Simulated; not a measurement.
# Ca4Se4, PBE: a self-consistent calculation at fixed positions

Program: an electronic-structure code (development build), plane waves with its own PAW datasets. The cell is a known structure type with other elements put in, at an estimated volume. It was generated, and needn't be a real material.

## Input

Lengths are in Å, energies in eV and positions fractional. Keys for the starting density, mixing and convergence are left out.

```yaml
crystal:
  lattice:
    - [6.006265, 0.0, 0.0]
    - [0.0, 6.006265, 0.0]
    - [0.0, 0.0, 6.480375]
  atoms:
    - { symbol: Ca, position: [0.25, 0.25, 0.25] }
    - { symbol: Ca, position: [0.25, 0.75, 0.75] }
    - { symbol: Ca, position: [0.75, 0.75, 0.25] }
    - { symbol: Ca, position: [0.75, 0.25, 0.75] }
    - { symbol: Se, position: [0.0, 0.0, 0.0] }
    - { symbol: Se, position: [0.5, 0.5, 0.5] }
    - { symbol: Se, position: [0.0, 0.0, 0.5] }
    - { symbol: Se, position: [0.5, 0.5, 0.0] }
kpoints:
  mp_grid: { grid: [3, 3, 3], shift: [0.5, 0.5, 0.0] }
magnetization:
  spin_polarized: false
scf:
  occupations: { method: cold, width: 0.0271 }
  lower_state_search: "off"
hamiltonian:
  pseudopotentials: { kind: paw }
  xc: pbe
basis:
  ecutwfc: 420
```

## Result

- Free energy: -29153.2455 eV per cell, -3644.1557 eV per atom (its zero depends on the PAW datasets)
- Energy extrapolated to zero smearing: -29153.2455 eV per cell
- Valence electrons: 104
- k-points at the start of the run: 6
- Spin: not polarised

Electrons near each atom are the smooth valence density's integral over a sphere (radii in Å: Ca 1.40, Se 1.40). The spheres may overlap, only waves up to 11 Å⁻¹ are summed, and the values aren't ionic charges.

| Atom | Electrons |
|---|---|
| Ca 1 | 8.66 |
| Ca 2 | 8.66 |
| Ca 3 | 8.66 |
| Ca 4 | 8.66 |
| Se 5 | 15.25 |
| Se 6 | 15.25 |
| Se 7 | 15.25 |
| Se 8 | 15.25 |

Long-wave Fourier components of the smooth valence density, as its integral over the cell times exp(-iG·r), in electrons:

| h k l | d, Å | Re | Im |
|---|---|---|---|
| 1 1 0 | 4.247 | 53.3 | 0.00 |
| 1 -1 0 | 4.247 | 53.3 | 0.00 |
| 1 1 1 | 3.552 | 0.00 | 25.5 |
| 1 1 -1 | 3.552 | 0.00 | -25.5 |
| 1 -1 1 | 3.552 | 0.00 | -25.5 |
| 1 -1 -1 | 3.552 | 0.00 | 25.5 |
| 0 0 2 | 3.240 | 22.5 | 0.00 |
| 0 2 0 | 3.003 | 20.9 | 0.00 |
| 2 0 0 | 3.003 | 20.9 | 0.00 |
| 1 1 2 | 2.576 | 38.9 | 0.00 |
| 1 1 -2 | 2.576 | 38.9 | 0.00 |
| 1 -1 2 | 2.576 | 38.9 | 0.00 |
| 1 -1 -2 | 2.576 | 38.9 | 0.00 |
| 0 2 2 | 2.203 | 50.7 | 0.00 |

This state isn't known to be the ground state.
